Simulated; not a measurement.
# Bi2Sb2H8, r2SCAN: a self-consistent calculation at fixed positions

Program: an electronic-structure code (development build), plane waves with its own PAW datasets. The cell is a known structure type with other elements put in, then strained and with its atoms displaced. It was generated, and needn't be a real material.

## Input

Lengths are in Å, energies in eV and positions fractional. Keys for the starting density, mixing and convergence are left out.

```yaml
crystal:
  lattice:
    - [-0.029973, 4.866353, 0.039118]
    - [5.271803, -0.033496, 0.033625]
    - [-1.584986, 2.396403, -5.671967]
  atoms:
    - { symbol: Bi, position: [0.774, 0.768385, 0.503447] }
    - { symbol: Bi, position: [0.265937, 0.231734, 0.49489] }
    - { symbol: Sb, position: [0.976837, 0.01289, 0.00317] }
    - { symbol: Sb, position: [0.45393, 0.527499, 0.0254] }
    - { symbol: H, position: [0.973465, 0.010073, 0.709163] }
    - { symbol: H, position: [0.225039, 0.517869, 0.304553] }
    - { symbol: H, position: [0.048501, 0.014639, 0.277103] }
    - { symbol: H, position: [0.845454, 0.453545, 0.640785] }
    - { symbol: H, position: [0.295138, 0.259839, 0.915719] }
    - { symbol: H, position: [0.766472, 0.334076, 0.081483] }
    - { symbol: H, position: [0.624139, 0.82916, 0.096692] }
    - { symbol: H, position: [0.270584, 0.688735, 0.899842] }
kpoints:
  mp_grid: { grid: [4, 4, 3], shift: [0.5, 0.0, 0.0] }
magnetization:
  spin_polarized: false
scf:
  occupations: { method: fermi_dirac }
  lower_state_search: "off"
hamiltonian:
  pseudopotentials: { kind: paw }
  xc: r2scan
basis:
  ecutwfc: 500
```

## Result

- Free energy: -37939.1952 eV per cell, -3161.5996 eV per atom (its zero depends on the PAW datasets)
- Energy extrapolated to zero smearing: -37939.1528 eV per cell
- Valence electrons: 68
- k-points at the start of the run: 24
- Spin: not polarised

Electrons near each atom are the smooth valence density's integral over a sphere (radii in Å: Bi 1.40, Sb 1.40, H 0.66). The spheres may overlap, only waves up to 11 Å⁻¹ are summed, and the values aren't ionic charges.

| Atom | Electrons |
|---|---|
| Bi 1 | 12.84 |
| Bi 2 | 12.84 |
| Sb 3 | 13.31 |
| Sb 4 | 13.47 |
| H 5 | 0.67 |
| H 6 | 0.70 |
| H 7 | 0.65 |
| H 8 | 0.60 |
| H 9 | 0.71 |
| H 10 | 0.66 |
| H 11 | 0.69 |
| H 12 | 0.69 |

Long-wave Fourier components of the smooth valence density, as its integral over the cell times exp(-iG·r), in electrons:

| h k l | d, Å | Re | Im |
|---|---|---|---|
| 0 0 1 | 5.681 | 2.29 | -2.48 |
| 0 1 0 | 5.072 | 2.46 | 0.76 |
| 1 0 0 | 4.499 | 2.23 | -2.10 |
| 1 0 1 | 4.447 | -2.48 | 0.13 |
| 0 1 -1 | 4.430 | -2.12 | -0.43 |
| 1 -1 1 | 3.565 | 1.71 | 7.69 |
| 1 1 0 | 3.532 | 2.87 | 3.66 |
| 0 1 1 | 3.357 | -1.69 | 2.10 |
| 1 -1 0 | 3.221 | 34.5 | 4.96 |
| 1 1 1 | 3.159 | 34.8 | -1.84 |
| 1 0 -1 | 3.013 | -0.25 | -2.90 |
| 1 0 2 | 2.965 | 2.85 | 1.26 |
| 1 1 -1 | 2.862 | 31.0 | 1.05 |
| 1 -1 2 | 2.852 | 30.0 | 1.46 |

This state isn't known to be the ground state.
